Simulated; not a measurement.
# Bi2Eu6, PBE: a self-consistent calculation at fixed positions

Program: an electronic-structure code (development build), plane waves with its own PAW datasets. The cell is a known structure type with other elements put in, at an estimated volume. It was generated, and needn't be a real material.

## Input

Lengths are in Å, energies in eV and positions fractional. Keys for the starting density, mixing and convergence are left out.

```yaml
crystal:
  lattice:
    - [3.011426, 5.215938, 0.0]
    - [-3.011426, 5.215938, 0.0]
    - [0.0, 0.0, 10.65844]
  atoms:
    - { symbol: Bi, position: [0.3333, 0.3334, 0.25] }
    - { symbol: Bi, position: [0.6666, 0.6667, 0.75] }
    - { symbol: Eu, position: [0.0, 0.0, 0.25] }
    - { symbol: Eu, position: [0.0, 0.0, 0.75] }
    - { symbol: Eu, position: [0.3333, 0.3334, 0.583] }
    - { symbol: Eu, position: [0.6666, 0.6667, 0.083] }
    - { symbol: Eu, position: [0.3333, 0.3334, 0.917] }
    - { symbol: Eu, position: [0.6667, 0.6667, 0.417] }
kpoints:
  mp_grid: { grid: [4, 4, 2], shift: [0.0, 0.0, 0.5] }
magnetization:
  spin_polarized: false
scf:
  occupations: { method: fermi_dirac }
  lower_state_search: "off"
hamiltonian:
  pseudopotentials: { kind: paw }
  xc: pbe
basis:
  ecutwfc: 420
```

## Result

- Free energy: -77353.2198 eV per cell, -9669.1525 eV per atom (its zero depends on the PAW datasets)
- Energy extrapolated to zero smearing: -77350.5008 eV per cell
- Valence electrons: 132
- k-points at the start of the run: 16
- Spin: not polarised

Electrons near each atom are the smooth valence density's integral over a sphere (radii in Å: Bi 1.40, Eu 1.40). The spheres may overlap, only waves up to 11 Å⁻¹ are summed, and the values aren't ionic charges.

| Atom | Electrons |
|---|---|
| Bi 1 | 12.84 |
| Bi 2 | 12.84 |
| Eu 3 | 14.68 |
| Eu 4 | 14.68 |
| Eu 5 | 14.70 |
| Eu 6 | 14.70 |
| Eu 7 | 14.70 |
| Eu 8 | 14.70 |

Long-wave Fourier components of the smooth valence density, as its integral over the cell times exp(-iG·r), in electrons:

| h k l | d, Å | Re | Im |
|---|---|---|---|
| 0 0 2 | 5.329 | -23.8 | 0.00 |
| 0 1 0 | 5.216 | -11.8 | 0.01 |
| 1 0 0 | 5.216 | -11.8 | -0.01 |
| 1 1 0 | 5.216 | -11.8 | 0.00 |
| 0 1 1 | 4.685 | 2.74 | 0.00 |
| 0 1 -1 | 4.685 | -2.74 | 0.00 |
| 1 0 1 | 4.685 | 2.74 | -0.01 |
| 1 0 -1 | 4.685 | -2.75 | 0.00 |
| 1 1 1 | 4.685 | -2.73 | 0.00 |
| 1 1 -1 | 4.685 | 2.75 | -0.01 |
| 1 0 2 | 3.728 | -24.2 | 0.01 |
| 1 0 -2 | 3.728 | -24.2 | 0.00 |
| 0 1 2 | 3.728 | -24.2 | 0.00 |
| 0 1 -2 | 3.728 | -24.2 | 0.00 |

This state isn't known to be the ground state.
